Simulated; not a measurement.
# O8Ta2Lu2, PBE: a self-consistent calculation at fixed positions

Program: an electronic-structure code (development build), plane waves with its own PAW datasets. The cell is a slab in vacuum. It was generated, and needn't be a real material.

## Input

Lengths are in Å, energies in eV and positions fractional. Keys for the starting density, mixing and convergence are left out.

```yaml
crystal:
  lattice:
    - [5.090365, 0.0, 0.0]
    - [-0.003286, -5.463561, 0.0]
    - [0.0, 0.0, 12.997262]
  atoms:
    - { symbol: O, position: [0.175627, 0.077703, 0.31428] }
    - { symbol: O, position: [0.744246, 0.084084, 0.028613] }
    - { symbol: O, position: [0.683446, 0.917178, 0.234655] }
    - { symbol: O, position: [0.217179, 0.917274, 0.115629] }
    - { symbol: O, position: [0.246618, 0.431539, 0.073037] }
    - { symbol: O, position: [0.657607, 0.428546, 0.275064] }
    - { symbol: O, position: [0.698912, 0.565669, 0.068844] }
    - { symbol: O, position: [0.199602, 0.564882, 0.277536] }
    - { symbol: Ta, position: [0.895389, 0.299262, 0.376736] }
    - { symbol: Ta, position: [0.957041, 0.689701, 0.171383] }
    - { symbol: Lu, position: [0.405445, 0.768434, 0.378249] }
    - { symbol: Lu, position: [0.4543, 0.227115, 0.171169] }
kpoints:
  mp_grid: { grid: [4, 4, 1], shift: [0.0, 0.0, 0.0] }
magnetization:
  spin_polarized: false
scf:
  occupations: { method: fermi_dirac }
  lower_state_search: "off"
hamiltonian:
  pseudopotentials: { kind: paw }
  xc: pbe
basis:
  ecutwfc: 420
```

## Result

- Free energy: -53865.4870 eV per cell, -4488.7906 eV per atom (its zero depends on the PAW datasets)
- Energy extrapolated to zero smearing: -53865.2639 eV per cell
- Valence electrons: 124
- k-points at the start of the run: 10
- Spin: not polarised

Electrons near each atom are the smooth valence density's integral over a sphere (radii in Å: O 0.95, Ta 1.40, Lu 1.40). The spheres may overlap, only waves up to 11 Å⁻¹ are summed, and the values aren't ionic charges.

| Atom | Electrons |
|---|---|
| O 1 | 5.64 |
| O 2 | 5.18 |
| O 3 | 5.66 |
| O 4 | 5.59 |
| O 5 | 5.46 |
| O 6 | 5.76 |
| O 7 | 5.44 |
| O 8 | 5.78 |
| Ta 9 | 11.03 |
| Ta 10 | 11.43 |
| Lu 11 | 22.91 |
| Lu 12 | 23.30 |

Long-wave Fourier components of the smooth valence density, as the integral over the cell of the density times exp(-iG·r), in electrons:

| h k l | d, Å | Re | Im |
|---|---|---|---|
| 0 0 1 | 12.997 | 8.68 | -90.7 |
| 0 0 2 | 6.499 | -24.3 | -4.18 |
| 0 1 0 | 5.464 | -2.04 | -0.40 |
| 1 0 0 | 5.090 | -22.7 | -10.1 |
| 0 1 1 | 5.037 | -1.51 | -12.1 |
| 0 1 -1 | 5.037 | 0.58 | -15.4 |
| 1 0 1 | 4.740 | -10.1 | 23.8 |
| 1 0 -1 | 4.740 | 10.1 | -11.6 |
| 0 0 3 | 4.332 | 2.97 | -19.9 |
| 0 1 2 | 4.182 | -17.7 | 4.88 |
| 0 1 -2 | 4.182 | 17.8 | 3.66 |
| 1 0 2 | 4.007 | 10.1 | 6.26 |
| 1 0 -2 | 4.007 | 2.16 | 3.39 |
| 1 -1 0 | 3.725 | -14.0 | -6.70 |

This state isn't known to be the ground state.
